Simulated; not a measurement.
# Ni2Cl4, PBE +U: a self-consistent calculation at fixed positions

Program: an electronic-structure code (development build), plane waves with its own PAW datasets. The cell is a known structure type with other elements put in, at an estimated volume. It was generated, and needn't be a real material.

## Input

Lengths are in Å, energies in eV and positions fractional. Keys for the starting density, mixing and convergence are left out.

```yaml
crystal:
  lattice:
    - [1.79485183, 3.10877374, 0.0]
    - [-3.58970367, 6.21754749, 0.0]
    - [0.0, 0.0, 5.74252546]
  atoms:
    - { symbol: Ni, position: [0.0, 0.0, 0.0], spin: 2.0 }
    - { symbol: Ni, position: [0.0, 0.5, 0.0], spin: -2.0 }
    - { symbol: Cl, position: [0.33333, 0.16667, 0.239] }
    - { symbol: Cl, position: [0.33333, 0.66667, 0.239] }
    - { symbol: Cl, position: [0.66667, 0.33333, 0.761] }
    - { symbol: Cl, position: [0.66667, 0.83333, 0.761] }
kpoints:
  mp_grid: { grid: [6, 3, 3], shift: [0.0, 0.5, 0.5] }
magnetization:
  spin_polarized: true
scf:
  occupations: { method: fermi_dirac }
hamiltonian:
  pseudopotentials: { kind: paw }
  xc: pbe
  hubbard:
    projectors: all-electron-ortho-atomic
    sites: [{ species: Ni, l: d, u: 6.46, j: 0.78 }]
    double_counting: amf
basis:
  ecutwfc: 420
```

## Result

- Free energy: -16006.5920 eV per cell, -2667.7653 eV per atom (its zero depends on the PAW datasets)
- Energy extrapolated to zero smearing: -16006.5920 eV per cell
- Valence electrons: 64
- k-points at the start of the run: 20
- Spin: collinear
- Total spin moment of the cell: about 0.0 μB

Electrons near each atom are the smooth valence density's integral over a sphere (radii in Å: Ni 1.38, Cl 1.28). The spheres may overlap, only waves up to 11 Å⁻¹ are summed, and the values aren't ionic charges. The spin moments are the program's own, from other spheres that don't overlap.

| Atom | Electrons | Spin moment, μB |
|---|---|---|
| Ni 1 | 16.96 | 0.00 |
| Ni 2 | 16.96 | 0.00 |
| Cl 3 | 6.24 | 0.05 |
| Cl 4 | 6.24 | -0.05 |
| Cl 5 | 6.24 | -0.05 |
| Cl 6 | 6.24 | 0.05 |

Long-wave Fourier components of the smooth valence density, as the integral over the cell of the density times exp(-iG·r), in electrons:

| h k l | d, Å | Re | Im |
|---|---|---|---|
| 0 0 1 | 5.742 | 34.1 | 0.00 |
| 0 2 0 | 3.109 | 19.8 | 0.00 |
| 1 0 0 | 3.109 | 19.8 | 0.00 |
| 1 2 0 | 3.109 | 19.8 | 0.00 |
| 0 0 2 | 2.871 | 13.3 | 0.00 |
| 0 2 1 | 2.734 | 14.6 | 0.00 |
| 0 2 -1 | 2.734 | 35.5 | 0.00 |
| 1 0 1 | 2.734 | 14.6 | 0.00 |
| 1 0 -1 | 2.734 | 35.5 | 0.00 |
| 1 2 1 | 2.734 | 35.5 | 0.00 |
| 1 2 -1 | 2.734 | 14.6 | 0.00 |
| 0 2 2 | 2.109 | 24.1 | 0.00 |
| 0 2 -2 | 2.109 | 25.9 | 0.00 |
| 1 0 2 | 2.109 | 24.1 | 0.00 |

This state isn't known to be the ground state.
